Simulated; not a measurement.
# Eu2F4, PBEsol +U: a self-consistent calculation at fixed positions

Program: an electronic-structure code (development build), plane waves with its own PAW datasets. The cell is a known structure type with other elements put in, at an estimated volume. It was generated, and needn't be a real material.

## Input

Lengths are in Å, energies in eV and positions fractional. Keys for the starting density, mixing and convergence are left out.

```yaml
crystal:
  lattice:
    - [2.93842608, 2.93842608, 0.0]
    - [-2.93842608, 2.93842608, 0.0]
    - [0.0, 0.0, 5.87685217]
  atoms:
    - { symbol: Eu, position: [0.0, 0.0, 0.0], spin: 7.0 }
    - { symbol: Eu, position: [0.5, 0.5, 0.5], spin: -7.0 }
    - { symbol: F, position: [0.5, 0.0, 0.25] }
    - { symbol: F, position: [0.0, 0.5, 0.75] }
    - { symbol: F, position: [0.5, 0.0, 0.75] }
    - { symbol: F, position: [0.0, 0.5, 0.25] }
kpoints:
  mp_grid: { grid: [4, 4, 3], shift: [0.5, 0.5, 0.5] }
magnetization:
  spin_polarized: true
scf:
  occupations: { method: fermi_dirac }
hamiltonian:
  pseudopotentials: { kind: paw }
  xc: pbesol
  hubbard:
    projectors: all-electron-ortho-atomic
    sites: [{ species: Eu, l: f, u_eff: 6.88 }]
basis:
  ecutwfc: 420
```

## Result

- Free energy: -20541.7181 eV per cell, -3423.6197 eV per atom (its zero depends on the PAW datasets)
- Energy extrapolated to zero smearing: -20541.7181 eV per cell
- Valence electrons: 62
- k-points at the start of the run: 6
- Spin: collinear
- Total spin moment of the cell: about 0.0 μB

Electrons near each atom are the smooth valence density's integral over a sphere (radii in Å: Eu 1.40, F 0.96). The spheres may overlap, only waves up to 11 Å⁻¹ are summed, and the values aren't ionic charges. The spin moments are the program's own, from other spheres that don't overlap.

| Atom | Electrons | Spin moment, μB |
|---|---|---|
| Eu 1 | 14.86 | 6.79 |
| Eu 2 | 14.86 | -6.79 |
| F 3 | 6.70 | 0.00 |
| F 4 | 6.70 | 0.00 |
| F 5 | 6.70 | 0.00 |
| F 6 | 6.70 | 0.00 |

Long-wave Fourier components of the smooth valence density, as its integral over the cell times exp(-iG·r), in electrons:

| h k l | d, Å | Re | Im |
|---|---|---|---|
| 0 1 1 | 3.393 | 21.8 | 0.00 |
| 0 1 -1 | 3.393 | 21.8 | 0.00 |
| 1 0 1 | 3.393 | 21.8 | 0.00 |
| 1 0 -1 | 3.393 | 21.8 | 0.00 |
| 0 0 2 | 2.938 | -2.52 | 0.00 |
| 1 1 0 | 2.938 | -2.52 | 0.00 |
| 1 -1 0 | 2.938 | -2.52 | 0.00 |
| 1 1 2 | 2.078 | 29.6 | 0.00 |
| 1 1 -2 | 2.078 | 29.6 | 0.00 |
| 1 -1 2 | 2.078 | 29.6 | 0.00 |
| 1 -1 -2 | 2.078 | 29.6 | 0.00 |
| 0 2 0 | 2.078 | 29.6 | 0.00 |
| 2 0 0 | 2.078 | 29.6 | 0.00 |
| 0 1 3 | 1.772 | 9.82 | 0.00 |

This state isn't known to be the ground state.
